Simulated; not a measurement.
# Ga4CaBaO8, PBE: a self-consistent calculation at fixed positions

Program: an electronic-structure code (development build), plane waves with its own PAW datasets. The cell is strained, with displaced atoms. It was generated, and needn't be a real material.

## Input

Lengths are in Å, energies in eV and positions fractional. Keys for the starting density, mixing and convergence are left out.

```yaml
crystal:
  lattice:
    - [0.263124, 0.00146, 5.164356]
    - [4.076455, -4.745944, 2.791271]
    - [4.01688, 4.928386, -2.370481]
  atoms:
    - { symbol: Ga, position: [0.588699, 0.129179, 0.453575] }
    - { symbol: Ga, position: [0.27932, 0.887108, 0.540408] }
    - { symbol: Ga, position: [0.596562, 0.560894, 0.873276] }
    - { symbol: Ga, position: [0.316745, 0.441333, 0.119766] }
    - { symbol: Ca, position: [0.969318, 0.495981, 0.489116] }
    - { symbol: Ba, position: [0.063502, 0.008493, 0.023133] }
    - { symbol: O, position: [0.283458, 0.159061, 0.484831] }
    - { symbol: O, position: [0.919456, 0.86483, 0.52778] }
    - { symbol: O, position: [0.231822, 0.548016, 0.864897] }
    - { symbol: O, position: [0.944624, 0.472601, 0.108308] }
    - { symbol: O, position: [0.387515, 0.693005, 0.334513] }
    - { symbol: O, position: [0.745094, 0.331158, 0.68032] }
    - { symbol: O, position: [0.579275, 0.230143, 0.216063] }
    - { symbol: O, position: [0.577142, 0.820995, 0.801368] }
kpoints:
  mp_grid: { grid: [4, 3, 3], shift: [0.5, 0.5, 0.5] }
magnetization:
  spin_polarized: false
scf:
  occupations: { method: fermi_dirac }
  lower_state_search: "off"
hamiltonian:
  pseudopotentials: { kind: paw }
  xc: pbe
basis:
  ecutwfc: 420
```

## Result

- Free energy: -27445.1897 eV per cell, -1960.3707 eV per atom (its zero depends on the PAW datasets)
- Energy extrapolated to zero smearing: -27445.1897 eV per cell
- Valence electrons: 120
- k-points at the start of the run: 18
- Spin: not polarised

Electrons near each atom are the smooth valence density's integral over a sphere (radii in Å: Ga 1.40, Ca 1.40, Ba 1.40, O 0.95). The spheres may overlap, only waves up to 11 Å⁻¹ are summed, and the values aren't ionic charges.

| Atom | Electrons |
|---|---|
| Ga 1 | 13.82 |
| Ga 2 | 13.31 |
| Ga 3 | 13.05 |
| Ga 4 | 13.76 |
| Ca 5 | 8.50 |
| Ba 6 | 7.33 |
| O 7 | 5.93 |
| O 8 | 5.68 |
| O 9 | 5.67 |
| O 10 | 5.71 |
| O 11 | 5.80 |
| O 12 | 5.72 |
| O 13 | 5.86 |
| O 14 | 5.62 |

Long-wave Fourier components of the smooth valence density, as the integral over the cell of the density times exp(-iG·r), in electrons:

| h k l | d, Å | Re | Im |
|---|---|---|---|
| 0 0 1 | 6.326 | -12.2 | -0.41 |
| 0 1 0 | 6.061 | -11.7 | -1.18 |
| 0 1 -1 | 4.834 | -13.2 | 1.36 |
| 1 1 0 | 4.553 | 7.31 | 1.41 |
| 1 1 -1 | 4.546 | -10.4 | -4.04 |
| 1 0 0 | 4.536 | -15.8 | -8.46 |
| 1 0 -1 | 4.146 | 10.0 | 0.42 |
| 0 1 1 | 4.028 | -39.4 | 1.24 |
| 1 0 1 | 3.351 | -10.0 | -0.41 |
| 1 2 -1 | 3.278 | -9.29 | -2.31 |
| 1 1 1 | 3.193 | 23.6 | 4.30 |
| 1 1 -2 | 3.187 | -14.3 | 0.16 |
| 0 0 2 | 3.163 | 21.5 | 1.07 |
| 1 2 0 | 3.126 | 20.9 | 6.24 |

This state isn't known to be the ground state.
